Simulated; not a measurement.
# CoCeGe3, r2SCAN: a self-consistent calculation at fixed positions

Program: an electronic-structure code (development build), plane waves with its own PAW datasets. The cell matches entry 1527922 of the Crystallography Open Database, at 0.977 times its volume per atom.

## Input

Lengths are in Å, energies in eV and positions fractional. Keys for the starting density, mixing and convergence are left out.

```yaml
crystal:
  lattice:
    - [-2.14300838, 2.14300838, 4.87714015]
    - [2.14300838, -2.14300838, 4.87714015]
    - [2.14300838, 2.14300838, -4.87714015]
  atoms:
    - { symbol: Co, position: [0.0, 0.0, 0.0], spin: 3.0 }
    - { symbol: Ce, position: [0.3344, 0.3344, 0.0], spin: 1.0 }
    - { symbol: Ge, position: [0.7707, 0.7707, 0.0] }
    - { symbol: Ge, position: [0.5985, 0.0985, 0.5] }
    - { symbol: Ge, position: [0.0985, 0.5985, 0.5] }
kpoints:
  mp_grid: { grid: [5, 5, 6], shift: [0.5, 0.5, 0.5] }
magnetization:
  spin_polarized: true
scf:
  occupations: { method: fermi_dirac }
hamiltonian:
  pseudopotentials: { kind: paw }
  xc: r2scan
basis:
  ecutwfc: 500
```

## Result

- Free energy: -24632.7119 eV per cell, -4926.5424 eV per atom (its zero depends on the PAW datasets)
- Energy extrapolated to zero smearing: -24632.6668 eV per cell
- Valence electrons: 71
- k-points at the start of the run: 45
- Spin: collinear
- Total spin moment of the cell: about -0.8 μB

Electrons near each atom are the smooth valence density's integral over a sphere (radii in Å: Co 1.39, Ce 1.40, Ge 1.40). The spheres may overlap, only waves up to 11 Å⁻¹ are summed, and the values aren't ionic charges. The spin moments are the program's own, from other spheres that don't overlap.

| Atom | Electrons | Spin moment, μB |
|---|---|---|
| Co 1 | 17.14 | 0.12 |
| Ce 2 | 9.35 | -0.85 |
| Ge 3 | 13.21 | 0.00 |
| Ge 4 | 13.13 | 0.00 |
| Ge 5 | 13.13 | 0.00 |

Long-wave Fourier components of the smooth valence density, as its integral over the cell times exp(-iG·r), in electrons:

| h k l | d, Å | Re | Im |
|---|---|---|---|
| 1 1 -1 | 4.877 | 7.40 | -12.4 |
| 0 1 -1 | 3.924 | 12.4 | 5.27 |
| 0 1 0 | 3.924 | 12.4 | 5.27 |
| 1 0 0 | 3.924 | 12.4 | 5.27 |
| 1 0 -1 | 3.924 | 12.4 | 5.27 |
| 1 -1 0 | 3.031 | 7.59 | 0.00 |
| 0 0 1 | 3.031 | 7.59 | 0.00 |
| 1 2 -2 | 2.590 | 11.6 | -8.25 |
| 1 2 -1 | 2.590 | 11.6 | -8.25 |
| 2 1 -2 | 2.590 | 11.6 | -8.25 |
| 2 1 -1 | 2.590 | 11.6 | -8.25 |
| 0 2 -1 | 2.574 | -4.34 | 21.8 |
| 1 1 -2 | 2.574 | -4.34 | 21.8 |
| 1 1 0 | 2.574 | -4.34 | 21.8 |

This state isn't known to be the ground state. An open f shell has many self-consistent states, and a run often ends in a higher one.
